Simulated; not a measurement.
# Al4Tb2Ge2Co, PBE: a self-consistent calculation at fixed positions

Program: an electronic-structure code (development build), plane waves with its own PAW datasets. The cell is a known structure type with other elements put in, then strained and with its atoms displaced. It was generated, and needn't be a real material.

## Input

Lengths are in Å, energies in eV and positions fractional. Keys for the starting density, mixing and convergence are left out.

```yaml
crystal:
  lattice:
    - [-0.016858, 4.104846, 0.022358]
    - [4.100961, -0.016858, 0.046346]
    - [1.933638, 1.991693, -9.489044]
  atoms:
    - { symbol: Al, position: [0.062947, 0.564401, 0.866562] }
    - { symbol: Al, position: [0.553168, 0.063844, 0.865326] }
    - { symbol: Al, position: [0.924311, 0.428028, 0.1386] }
    - { symbol: Al, position: [0.43832, 0.9589, 0.134011] }
    - { symbol: Tb, position: [0.194664, 0.176063, 0.629693] }
    - { symbol: Tb, position: [0.788097, 0.818898, 0.375996] }
    - { symbol: Ge, position: [0.343236, 0.352938, 0.327961] }
    - { symbol: Ge, position: [0.660029, 0.670304, 0.674456] }
    - { symbol: Co, position: [0.990803, 0.011785, 0.991815] }
kpoints:
  mp_grid: { grid: [5, 5, 2], shift: [0.5, 0.5, 0.5] }
magnetization:
  spin_polarized: false
scf:
  occupations: { method: fermi_dirac }
  lower_state_search: "off"
hamiltonian:
  pseudopotentials: { kind: paw }
  xc: pbe
basis:
  ecutwfc: 420
```

## Result

- Free energy: -35748.9445 eV per cell, -3972.1049 eV per atom (its zero depends on the PAW datasets)
- Energy extrapolated to zero smearing: -35748.1361 eV per cell
- Valence electrons: 95
- k-points at the start of the run: 25
- Spin: not polarised

Electrons near each atom are the smooth valence density's integral over a sphere (radii in Å: Al 1.40, Tb 1.40, Ge 1.40, Co 1.39). The spheres may overlap, only waves up to 11 Å⁻¹ are summed, and the values aren't ionic charges.

| Atom | Electrons |
|---|---|
| Al 1 | 2.35 |
| Al 2 | 2.37 |
| Al 3 | 2.30 |
| Al 4 | 2.29 |
| Tb 5 | 16.99 |
| Tb 6 | 17.01 |
| Ge 7 | 13.17 |
| Ge 8 | 13.18 |
| Co 9 | 17.24 |

Long-wave Fourier components of the smooth valence density, as its integral over the cell times exp(-iG·r), in electrons:

| h k l | d, Å | Re | Im |
|---|---|---|---|
| 0 0 1 | 9.521 | -14.2 | 1.35 |
| 0 0 2 | 4.761 | -0.06 | 1.80 |
| 0 1 0 | 4.027 | 14.6 | -0.20 |
| 1 0 0 | 4.022 | 10.2 | 1.44 |
| 1 0 1 | 4.003 | 17.0 | 2.26 |
| 0 1 1 | 3.990 | 12.9 | 0.38 |
| 0 1 -1 | 3.480 | 10.1 | -4.01 |
| 1 0 -1 | 3.464 | 11.6 | -1.61 |
| 1 0 2 | 3.429 | 9.64 | 1.18 |
| 0 1 2 | 3.409 | 10.9 | -1.00 |
| 0 0 3 | 3.174 | 48.6 | 0.67 |
| 1 -1 0 | 2.913 | 52.0 | 3.61 |
| 1 1 1 | 2.889 | 52.0 | -0.13 |
| 0 1 -2 | 2.823 | 24.6 | -0.69 |

This state isn't known to be the ground state.
